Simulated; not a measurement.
# CrCo, PBE with spin-orbit coupling: a self-consistent calculation at fixed positions

Program: an electronic-structure code (development build), plane waves with its own PAW datasets. The cell is a known structure type with other elements put in, at an estimated volume, with no exact symmetry. It was generated, and needn't be a real material.

## Input

Lengths are in Å, energies in eV and positions fractional. Keys for the starting density, mixing and convergence are left out.

```yaml
crystal:
  lattice:
    - [3.03642837, 0.10394333, 0.02397591]
    - [0.03046876, 2.86587148, 0.02469185]
    - [0.03002022, -0.00846863, 2.96893531]
  atoms:
    - { symbol: Cr, position: [0.005043895, 0.979605146, 0.996757075], spin: 2.61, spin_axis: [0.50636, 0.55418, 0.66066] }
    - { symbol: Co, position: [0.493995987, 0.5056828, 0.477861129], spin: 2.61, spin_axis: [-0.25033, 0.38533, -0.88817] }
kpoints:
  mp_grid: { grid: [6, 6, 6], shift: [0.5, 0.0, 0.5] }
magnetization:
  noncollinear: true
  spin_orbit: true
scf:
  occupations: { method: fermi_dirac }
hamiltonian:
  pseudopotentials: { kind: paw_fr }
  xc: pbe
basis:
  ecutwfc: 420
```

## Result

The moments were held by a constraint that the input above leaves out: spin_locking {"lock_directions": true}.

- Free energy: -8503.4714 eV per cell, -4251.7357 eV per atom (its zero depends on the PAW datasets)
- Energy extrapolated to zero smearing: -8503.4076 eV per cell
- Valence electrons: 31
- k-points at the start of the run: 216
- Spin: spinor wavefunctions
- Total spin moment of the cell: about (0.1, 1.1, -0.7) μB

Electrons near each atom are the smooth valence density's integral over a sphere (radii in Å: Cr 1.40, Co 1.39). The spheres may overlap, only waves up to 11 Å⁻¹ are summed, and the values aren't ionic charges. The spin moments are the program's own, under a smooth weight round each atom that overlaps its neighbours', so an atom can show some of a neighbour's spin and they needn't add up to the total.

| Atom | Electrons | Spin moment (x, y, z), μB |
|---|---|---|
| Cr 1 | 13.50 | 0.45, 0.49, 0.58 |
| Co 2 | 16.76 | -0.35, 0.58, -1.27 |

Long-wave Fourier components of the smooth valence density, as its integral over the cell times exp(-iG·r), in electrons:

| h k l | d, Å | Re | Im |
|---|---|---|---|
| 1 0 0 | 3.035 | -3.21 | -0.78 |
| 0 0 1 | 2.969 | -3.09 | -1.56 |
| 0 1 0 | 2.863 | -3.27 | 1.61 |
| 1 0 1 | 2.141 | 16.9 | 1.69 |
| 1 1 0 | 2.131 | 17.0 | 0.69 |
| 1 0 -1 | 2.104 | 16.8 | -1.36 |
| 0 1 1 | 2.066 | 16.4 | 2.01 |
| 0 1 -1 | 2.056 | 16.3 | -0.97 |
| 1 -1 0 | 2.038 | 16.2 | -0.35 |
| 1 1 1 | 1.744 | -2.75 | -0.53 |
| 1 1 -1 | 1.718 | -2.71 | 1.54 |
| 1 -1 1 | 1.686 | -2.62 | -2.44 |
| 1 -1 -1 | 1.673 | -2.81 | -0.42 |
| 2 0 0 | 1.517 | 11.7 | 0.25 |
